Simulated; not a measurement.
# P2N6, r2SCAN: a self-consistent calculation at fixed positions

Program: an electronic-structure code (development build), plane waves with its own PAW datasets. The cell is a known structure type with other elements put in, at an estimated volume. It was generated, and needn't be a real material.

## Input

Lengths are in Å, energies in eV and positions fractional. Keys for the starting density, mixing and convergence are left out.

```yaml
crystal:
  lattice:
    - [2.338395, 4.050218, 0.0]
    - [-2.338395, 4.050218, 0.0]
    - [0.0, -2.700146, 4.355835]
  atoms:
    - { symbol: P, position: [0.182, 0.182, 0.546] }
    - { symbol: P, position: [0.818, 0.818, 0.454] }
    - { symbol: "N", position: [0.422, 0.0785, 0.2415] }
    - { symbol: "N", position: [0.741, 0.422, 0.2415] }
    - { symbol: "N", position: [0.0785, 0.741, 0.2415] }
    - { symbol: "N", position: [0.578, 0.9215, 0.7585] }
    - { symbol: "N", position: [0.259, 0.578, 0.7585] }
    - { symbol: "N", position: [0.9215, 0.259, 0.7585] }
kpoints:
  mp_grid: { grid: [5, 5, 4], shift: [0.0, 0.0, 0.0] }
magnetization:
  spin_polarized: false
scf:
  occupations: { method: fermi_dirac, width: 0.1053 }
  lower_state_search: "off"
hamiltonian:
  pseudopotentials: { kind: paw }
  xc: r2scan
basis:
  ecutwfc: 500
```

## Result

- Free energy: -3810.0052 eV per cell, -476.2506 eV per atom (its zero depends on the PAW datasets)
- Energy extrapolated to zero smearing: -3809.8957 eV per cell
- Valence electrons: 40
- k-points at the start of the run: 51
- Spin: not polarised

Electrons near each atom are the smooth valence density's integral over a sphere (radii in Å: P 1.39, N 1.02). The spheres may overlap, only waves up to 11 Å⁻¹ are summed, and the values aren't ionic charges.

| Atom | Electrons |
|---|---|
| P 1 | 6.14 |
| P 2 | 6.14 |
| N 3 | 4.57 |
| N 4 | 4.57 |
| N 5 | 4.57 |
| N 6 | 4.57 |
| N 7 | 4.57 |
| N 8 | 4.57 |

Long-wave Fourier components of the smooth valence density, as its integral over the cell times exp(-iG·r), in electrons:

| h k l | d, Å | Re | Im |
|---|---|---|---|
| 0 0 1 | 4.356 | -4.02 | 0.00 |
| 0 1 0 | 3.869 | 1.55 | 0.00 |
| 1 0 0 | 3.869 | 1.55 | 0.00 |
| 1 1 -1 | 3.869 | 1.55 | 0.00 |
| 0 1 -1 | 3.442 | -3.10 | 0.00 |
| 1 0 -1 | 3.442 | -3.10 | 0.00 |
| 1 1 0 | 3.442 | -3.10 | 0.00 |
| 0 1 1 | 2.543 | -0.05 | 0.00 |
| 1 0 1 | 2.543 | -0.05 | 0.00 |
| 1 1 -2 | 2.543 | -0.05 | 0.00 |
| 1 -1 0 | 2.338 | -5.95 | 0.00 |
| 1 2 -1 | 2.338 | -5.95 | 0.00 |
| 2 1 -1 | 2.338 | -5.96 | 0.00 |
| 0 1 -2 | 2.196 | 1.36 | 0.00 |

This state isn't known to be the ground state.
